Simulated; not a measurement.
# B2Rh3Ce, r2SCAN: a self-consistent calculation at fixed positions

Program: an electronic-structure code (development build), plane waves with its own PAW datasets. The cell is a slab in vacuum. It was generated, and needn't be a real material.

## Input

Lengths are in Å, energies in eV and positions fractional. Keys for the starting density, mixing and convergence are left out.

```yaml
crystal:
  lattice:
    - [5.60668, 0.0, 0.0]
    - [2.622345, 5.576522, 0.0]
    - [0.0, 0.0, 11.792107]
  atoms:
    - { symbol: B, position: [0.352856, 0.264966, 0.056217] }
    - { symbol: B, position: [0.716503, 0.531035, 0.10969] }
    - { symbol: Rh, position: [0.628088, 0.256183, 0.180429] }
    - { symbol: Rh, position: [0.515666, 0.914542, 0.069612] }
    - { symbol: Rh, position: [0.083085, 0.265848, 0.184183] }
    - { symbol: Ce, position: [0.126672, 0.764269, 0.163589] }
kpoints:
  mp_grid: { grid: [4, 3, 1], shift: [0.0, 0.0, 0.0] }
magnetization:
  spin_polarized: false
scf:
  occupations: { method: fermi_dirac }
  lower_state_search: standard
hamiltonian:
  pseudopotentials: { kind: paw }
  xc: r2scan
basis:
  ecutwfc: 500
```

## Result

- Free energy: -26144.1659 eV per cell, -4357.3610 eV per atom (its zero depends on the PAW datasets)
- Energy extrapolated to zero smearing: -26144.0161 eV per cell
- Valence electrons: 69
- k-points at the start of the run: 7
- Spin: not polarised

Electrons near each atom are the smooth valence density's integral over a sphere (radii in Å: B 1.15, Rh 1.40, Ce 1.40). The spheres may overlap, only waves up to 11 Å⁻¹ are summed, and the values aren't ionic charges.

| Atom | Electrons |
|---|---|
| B 1 | 2.79 |
| B 2 | 2.56 |
| Rh 3 | 16.33 |
| Rh 4 | 16.38 |
| Rh 5 | 16.30 |
| Ce 6 | 9.21 |

Long-wave Fourier components of the smooth valence density, as its integral over the cell times exp(-iG·r), in electrons:

| h k l | d, Å | Re | Im |
|---|---|---|---|
| 0 0 1 | 11.792 | 39.1 | -49.2 |
| 0 0 2 | 5.896 | -12.0 | -46.0 |
| 0 1 0 | 5.577 | 8.81 | -15.4 |
| 1 0 0 | 5.074 | -8.08 | -0.66 |
| 0 1 1 | 5.041 | -7.75 | -5.29 |
| 0 1 -1 | 5.041 | 25.3 | -0.21 |
| 1 1 0 | 4.943 | -6.06 | -4.03 |
| 1 0 1 | 4.661 | -11.1 | -0.24 |
| 1 0 -1 | 4.661 | -10.0 | 0.06 |
| 1 1 1 | 4.559 | -9.89 | -4.89 |
| 1 1 -1 | 4.559 | -7.22 | -2.82 |
| 0 1 2 | 4.051 | -1.59 | 10.9 |
| 0 1 -2 | 4.051 | 16.9 | 22.8 |
| 0 0 3 | 3.931 | -28.2 | -8.83 |

This state isn't known to be the ground state.
